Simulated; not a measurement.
# Sn4Ni4Co4, a composed functional: a self-consistent calculation at fixed positions

Program: an electronic-structure code (development build), plane waves with its own PAW datasets. The cell is strained, with displaced atoms. It was generated, and needn't be a real material.

## Input

Lengths are in Å, energies in eV and positions fractional. Keys for the starting density, mixing and convergence are left out.

```yaml
crystal:
  lattice:
    - [6.210551, 3.537828, -0.104506]
    - [-2.069979, 3.537474, -0.025945]
    - [-0.049654, -0.066538, 5.304497]
  atoms:
    - { symbol: Sn, position: [0.160467, 0.502277, 0.255986] }
    - { symbol: Sn, position: [0.668378, 0.016496, 0.260324] }
    - { symbol: Sn, position: [0.328316, 0.012507, 0.733192] }
    - { symbol: Sn, position: [0.834655, 0.497915, 0.761615] }
    - { symbol: Ni, position: [0.153281, 0.490489, 0.748834] }
    - { symbol: Ni, position: [0.670595, 0.022951, 0.74903] }
    - { symbol: Ni, position: [0.331807, 0.979525, 0.245516] }
    - { symbol: Ni, position: [0.838, 0.490038, 0.263033] }
    - { symbol: Co, position: [0.991096, 0.008767, 0.98791] }
    - { symbol: Co, position: [0.505902, 0.51066, 0.987136] }
    - { symbol: Co, position: [0.007659, 0.978869, 0.504859] }
    - { symbol: Co, position: [0.506176, 0.505575, 0.517902] }
kpoints:
  mp_grid: { grid: [3, 5, 4], shift: [0.0, 0.0, 0.0] }
magnetization:
  spin_polarized: false
scf:
  occupations: { method: gaussian, width: 0.0178 }
  lower_state_search: "off"
hamiltonian:
  pseudopotentials: { kind: paw }
  xc: { exchange: pbe, correlation: lda }
basis:
  ecutwfc: 420
```

## Result

- Free energy: -68421.3235 eV per cell, -5701.7770 eV per atom (its zero depends on the PAW datasets)
- Energy extrapolated to zero smearing: -68421.3228 eV per cell
- Valence electrons: 196
- k-points at the start of the run: 31
- Spin: not polarised

Electrons near each atom are the smooth valence density's integral over a sphere (radii in Å: Sn 1.40, Ni 1.38, Co 1.39). The spheres may overlap, only waves up to 11 Å⁻¹ are summed, and the values aren't ionic charges.

| Atom | Electrons |
|---|---|
| Sn 1 | 12.76 |
| Sn 2 | 12.74 |
| Sn 3 | 12.72 |
| Sn 4 | 12.89 |
| Ni 5 | 18.24 |
| Ni 6 | 18.23 |
| Ni 7 | 18.12 |
| Ni 8 | 18.23 |
| Co 9 | 16.86 |
| Co 10 | 16.76 |
| Co 11 | 16.92 |
| Co 12 | 16.82 |

Long-wave Fourier components of the smooth valence density, as its integral over the cell times exp(-iG·r), in electrons:

| h k l | d, Å | Re | Im |
|---|---|---|---|
| 1 0 0 | 7.145 | 3.10 | 2.06 |
| 0 0 1 | 5.303 | -2.64 | 4.60 |
| 1 0 -1 | 4.319 | 1.00 | 1.81 |
| 1 0 1 | 4.200 | -0.93 | 1.01 |
| 0 1 0 | 4.098 | -0.42 | -1.39 |
| 1 -1 0 | 3.573 | 1.59 | -1.15 |
| 2 0 0 | 3.572 | 8.74 | -2.75 |
| 1 1 0 | 3.537 | 9.76 | -1.97 |
| 0 1 -1 | 3.263 | -3.93 | -0.59 |
| 0 1 1 | 3.223 | 3.57 | -3.01 |
| 2 0 -1 | 3.003 | -19.2 | -1.37 |
| 1 1 -1 | 2.977 | 20.8 | -2.71 |
| 1 -1 -1 | 2.968 | 18.1 | -2.03 |
| 1 -1 1 | 2.958 | -15.8 | 10.4 |

This state isn't known to be the ground state.
